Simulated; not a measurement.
# Bi2P4Br2Sr2, PBE: a self-consistent calculation at fixed positions

Program: an electronic-structure code (development build), plane waves with its own PAW datasets. The cell is a known structure type with other elements put in, then strained and with its atoms displaced. It was generated, and needn't be a real material.

## Input

Lengths are in Å, energies in eV and positions fractional. Keys for the starting density, mixing and convergence are left out.

```yaml
crystal:
  lattice:
    - [6.20139, -0.019812, 0.010317]
    - [3.122721, -6.804983, -0.025538]
    - [-0.010099, -0.027028, -6.147031]
  atoms:
    - { symbol: Bi, position: [0.072265, 0.853218, 0.729927] }
    - { symbol: Bi, position: [0.904991, 0.168868, 0.261934] }
    - { symbol: P, position: [0.22206, 0.011867, 0.972673] }
    - { symbol: P, position: [0.725715, 0.006145, 0.488999] }
    - { symbol: P, position: [0.780093, 0.973994, 0.991132] }
    - { symbol: P, position: [0.235413, 0.984848, 0.515547] }
    - { symbol: Br, position: [0.764831, 0.555643, 0.764311] }
    - { symbol: Br, position: [0.271619, 0.458994, 0.237542] }
    - { symbol: Sr, position: [0.405065, 0.226615, 0.728265] }
    - { symbol: Sr, position: [0.573208, 0.782066, 0.236997] }
kpoints:
  mp_grid: { grid: [3, 3, 3], shift: [0.0, 0.0, 0.5] }
magnetization:
  spin_polarized: false
scf:
  occupations: { method: fermi_dirac }
  lower_state_search: "off"
hamiltonian:
  pseudopotentials: { kind: paw }
  xc: pbe
basis:
  ecutwfc: 420
```

## Result

- Free energy: -40467.4275 eV per cell, -4046.7428 eV per atom (its zero depends on the PAW datasets)
- Energy extrapolated to zero smearing: -40467.3242 eV per cell
- Valence electrons: 84
- k-points at the start of the run: 14
- Spin: not polarised

Electrons near each atom are the smooth valence density's integral over a sphere (radii in Å: Bi 1.40, P 1.39, Br 1.40, Sr 1.40). The spheres may overlap, only waves up to 11 Å⁻¹ are summed, and the values aren't ionic charges.

| Atom | Electrons |
|---|---|
| Bi 1 | 13.52 |
| Bi 2 | 13.08 |
| P 3 | 4.80 |
| P 4 | 4.88 |
| P 5 | 4.77 |
| P 6 | 5.15 |
| Br 7 | 6.04 |
| Br 8 | 6.04 |
| Sr 9 | 8.28 |
| Sr 10 | 8.25 |

Long-wave Fourier components of the smooth valence density, as its integral over the cell times exp(-iG·r), in electrons:

| h k l | d, Å | Re | Im |
|---|---|---|---|
| 0 1 0 | 6.795 | 22.1 | 0.07 |
| 0 0 1 | 6.147 | -1.98 | 0.90 |
| 1 1 0 | 5.655 | 9.38 | 0.19 |
| 1 0 0 | 5.628 | 8.63 | 0.59 |
| 0 1 1 | 4.579 | -9.98 | 3.07 |
| 0 1 -1 | 4.538 | 5.64 | -0.60 |
| 1 0 -1 | 4.165 | -8.76 | -1.43 |
| 1 1 1 | 4.163 | -11.1 | -3.06 |
| 1 1 -1 | 4.160 | 7.76 | 0.39 |
| 1 0 1 | 4.137 | 8.14 | 3.26 |
| 1 2 0 | 3.669 | 13.8 | -0.86 |
| 1 -1 0 | 3.647 | 8.23 | 0.22 |
| 0 2 0 | 3.397 | -2.47 | 1.66 |
| 1 2 1 | 3.158 | -29.4 | 0.78 |

This state isn't known to be the ground state.
